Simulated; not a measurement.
# As4BrO6Rb, r2SCAN: a self-consistent calculation at fixed positions

Program: an electronic-structure code (development build), plane waves with its own PAW datasets. The cell is a known structure type with other elements put in, at an estimated volume, with no exact symmetry. It was generated, and needn't be a real material.

## Input

Lengths are in Å, energies in eV and positions fractional. Keys for the starting density, mixing and convergence are left out.

```yaml
crystal:
  lattice:
    - [2.80062461, 4.69432741, 0.0937316]
    - [-2.80803486, 4.69860607, 0.080854]
    - [0.02196075, 0.1718905, 9.41408316]
  atoms:
    - { symbol: As, position: [0.359661, 0.339457, 0.204229] }
    - { symbol: As, position: [0.685612, 0.667218, 0.20574] }
    - { symbol: As, position: [0.324768, 0.331656, 0.803542] }
    - { symbol: As, position: [0.662631, 0.662283, 0.780633] }
    - { symbol: Br, position: [0.975549, 0.006343, 0.989455] }
    - { symbol: O, position: [0.512158, 0.475882, 0.296606] }
    - { symbol: O, position: [0.482956, 0.031421, 0.316186] }
    - { symbol: O, position: [0.009659, 0.498733, 0.329509] }
    - { symbol: O, position: [0.989866, 0.519723, 0.67614] }
    - { symbol: O, position: [0.502059, 0.004851, 0.68899] }
    - { symbol: O, position: [0.508853, 0.503386, 0.683782] }
    - { symbol: Rb, position: [0.997712, 0.015025, 0.497286] }
kpoints:
  mp_grid: { grid: [4, 4, 2], shift: [0.0, 0.0, 0.0] }
magnetization:
  spin_polarized: false
scf:
  occupations: { method: cold, width: 0.1679 }
  lower_state_search: "off"
hamiltonian:
  pseudopotentials: { kind: paw }
  xc: r2scan
basis:
  ecutwfc: 500
```

## Result

- Free energy: -28939.8110 eV per cell, -2411.6509 eV per atom (its zero depends on the PAW datasets)
- Energy extrapolated to zero smearing: -28939.8110 eV per cell
- Valence electrons: 112
- k-points at the start of the run: 20
- Spin: not polarised

Electrons near each atom are the smooth valence density's integral over a sphere (radii in Å: As 1.40, Br 1.40, O 0.95, Rb 1.40). The spheres may overlap, only waves up to 11 Å⁻¹ are summed, and the values aren't ionic charges.

| Atom | Electrons |
|---|---|
| As 1 | 15.19 |
| As 2 | 14.09 |
| As 3 | 14.01 |
| As 4 | 14.99 |
| Br 5 | 6.03 |
| O 6 | 5.89 |
| O 7 | 5.67 |
| O 8 | 5.58 |
| O 9 | 5.65 |
| O 10 | 5.69 |
| O 11 | 5.73 |
| Rb 12 | 7.44 |

Long-wave Fourier components of the smooth valence density, as its integral over the cell times exp(-iG·r), in electrons:

| h k l | d, Å | Re | Im |
|---|---|---|---|
| 0 0 1 | 9.409 | -0.47 | 0.31 |
| 0 1 0 | 4.818 | -24.6 | -2.07 |
| 1 0 0 | 4.811 | -24.0 | 2.44 |
| 0 0 2 | 4.705 | -51.6 | -0.55 |
| 1 1 0 | 4.694 | -23.1 | 2.51 |
| 1 0 1 | 4.324 | -4.38 | 0.43 |
| 0 1 1 | 4.315 | -5.68 | -0.09 |
| 1 1 1 | 4.264 | 1.46 | 1.11 |
| 0 1 -1 | 4.263 | -1.15 | -1.25 |
| 1 0 -1 | 4.245 | -5.46 | -1.46 |
| 1 1 -1 | 4.140 | -5.87 | 3.36 |
| 1 0 2 | 3.403 | 38.5 | 0.29 |
| 0 1 2 | 3.392 | 36.3 | 0.88 |
| 1 1 2 | 3.386 | 28.8 | -1.10 |

This state isn't known to be the ground state.
